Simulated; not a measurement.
# ZnFeP, r2SCAN with spin-orbit coupling: a self-consistent calculation at fixed positions

Program: an electronic-structure code (development build), plane waves with its own PAW datasets. The cell is a known structure type with other elements put in, then strained and with its atoms displaced. It was generated, and needn't be a real material.

## Input

Lengths are in Å, energies in eV and positions fractional. Keys for the starting density, mixing and convergence are left out.

```yaml
crystal:
  lattice:
    - [0.092325, 2.616222, 2.746886]
    - [2.744601, 0.075721, 2.763491]
    - [2.711868, 2.600094, 0.108454]
  atoms:
    - { symbol: Zn, position: [0.762443, 0.724119, 0.767534] }
    - { symbol: Fe, position: [0.279985, 0.259142, 0.227098], spin: 4, spin_axis: [0.02433, 0.68947, 0.72391] }
    - { symbol: P, position: [0.016664, 0.997363, 0.984553] }
kpoints:
  mp_grid: { grid: [6, 6, 6], shift: [0.0, 0.0, 0.0] }
magnetization:
  noncollinear: true
  spin_orbit: true
scf:
  occupations: { method: fermi_dirac }
hamiltonian:
  pseudopotentials: { kind: paw_fr }
  xc: r2scan
basis:
  ecutwfc: 500
```

## Result

- Free energy: -8566.4835 eV per cell, -2855.4945 eV per atom (its zero depends on the PAW datasets)
- Energy extrapolated to zero smearing: -8566.4571 eV per cell
- Valence electrons: 33
- k-points at the start of the run: 216
- Spin: spinor wavefunctions
- Total spin moment of the cell: about (0.0, 1.3, 1.3) μB

Electrons near each atom are the smooth valence density's integral over a sphere (radii in Å: Zn 1.40, Fe 1.40, P 1.39). The spheres may overlap, only waves up to 11 Å⁻¹ are summed, and the values aren't ionic charges. The spin moments are the program's own, under a smooth weight round each atom that overlaps its neighbours', so an atom can show some of a neighbour's spin and they needn't add up to the total.

| Atom | Electrons | Spin moment (x, y, z), μB |
|---|---|---|
| Zn 1 | 12.06 | 0.00, 0.01, 0.01 |
| Fe 2 | 16.27 | 0.04, 1.22, 1.28 |
| P 3 | 5.45 | 0.00, 0.02, 0.02 |

Long-wave Fourier components of the smooth valence density, as its integral over the cell times exp(-iG·r), in electrons:

| h k l | d, Å | Re | Im |
|---|---|---|---|
| 1 1 1 | 3.164 | 3.02 | 3.14 |
| 0 1 0 | 3.044 | -0.20 | -3.16 |
| 1 0 0 | 3.024 | 0.32 | -3.09 |
| 0 0 1 | 3.000 | 4.40 | -2.82 |
| 1 1 0 | 2.698 | -16.9 | 1.84 |
| 0 1 1 | 2.679 | -17.2 | -1.18 |
| 1 0 1 | 2.569 | -16.7 | 1.91 |
| 1 2 1 | 1.946 | 14.5 | -0.45 |
| 2 1 1 | 1.893 | 13.8 | -2.92 |
| 1 1 2 | 1.875 | 14.0 | -0.48 |
| 1 0 -1 | 1.859 | 13.5 | -2.37 |
| 1 -1 0 | 1.835 | 13.4 | -2.41 |
| 0 1 -1 | 1.829 | 13.2 | 0.05 |
| 2 2 1 | 1.659 | -2.81 | -1.05 |

This state isn't known to be the ground state.
